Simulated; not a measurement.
# P3Lu, PBE0: a self-consistent calculation at fixed positions

Program: an electronic-structure code (development build), plane waves with its own PAW datasets. The cell is a known structure type with other elements put in, at an estimated volume. It was generated, and needn't be a real material.

## Input

Lengths are in Å, energies in eV and positions fractional. Keys for the starting density, mixing and convergence are left out.

```yaml
crystal:
  lattice:
    - [4.155038, 0.0, 0.0]
    - [0.0, 4.155038, 0.0]
    - [0.0, 0.0, 4.155038]
  atoms:
    - { symbol: P, position: [0.0, 0.5, 0.5] }
    - { symbol: P, position: [0.5, 0.0, 0.5] }
    - { symbol: P, position: [0.5, 0.5, 0.0] }
    - { symbol: Lu, position: [0.0, 0.0, 0.0] }
kpoints:
  mp_grid: { grid: [3, 3, 3], shift: [0, 0, 0] }
magnetization:
  spin_polarized: false
scf:
  occupations: { method: cold, width: 0.0316 }
hamiltonian:
  pseudopotentials: { kind: paw }
  xc: pbe0
basis:
  ecutwfc: 420
```

## Result

The hybrid ran on the mesh above. Its free energy and density were then corrected to a 4×4×4 mesh, by adding the change that a PBE run showed between the two meshes.

- Free energy: -16999.4968 eV per cell, -4249.8742 eV per atom (its zero depends on the PAW datasets)
- Valence electrons: 40
- k-points at the start of the run: 4
- Spin: not polarised

Electrons near each atom are the smooth valence density's integral over a sphere (radii in Å: P 1.39, Lu 1.40). The spheres may overlap, only waves up to 11 Å⁻¹ are summed, and the values aren't ionic charges.

| Atom | Electrons |
|---|---|
| P 1 | 4.30 |
| P 2 | 4.30 |
| P 3 | 4.30 |
| Lu 4 | 22.84 |

Long-wave Fourier components of the smooth valence density, as its integral over the cell times exp(-iG·r), in electrons:

| h k l | d, Å | Re | Im |
|---|---|---|---|
| 0 0 1 | 4.155 | 17.1 | 0.00 |
| 0 1 0 | 4.155 | 17.1 | 0.00 |
| 1 0 0 | 4.155 | 17.1 | 0.00 |
| 0 1 1 | 2.938 | 15.2 | 0.00 |
| 0 1 -1 | 2.938 | 15.2 | 0.00 |
| 1 0 1 | 2.938 | 15.2 | 0.00 |
| 1 0 -1 | 2.938 | 15.2 | 0.00 |
| 1 1 0 | 2.938 | 15.2 | 0.00 |
| 1 -1 0 | 2.938 | 15.2 | 0.00 |
| 1 1 1 | 2.399 | 17.3 | 0.00 |
| 1 1 -1 | 2.399 | 17.3 | 0.00 |
| 1 -1 1 | 2.399 | 17.3 | 0.00 |
| 1 -1 -1 | 2.399 | 17.3 | 0.00 |
| 0 0 2 | 2.078 | 14.2 | 0.00 |

This state isn't known to be the ground state.
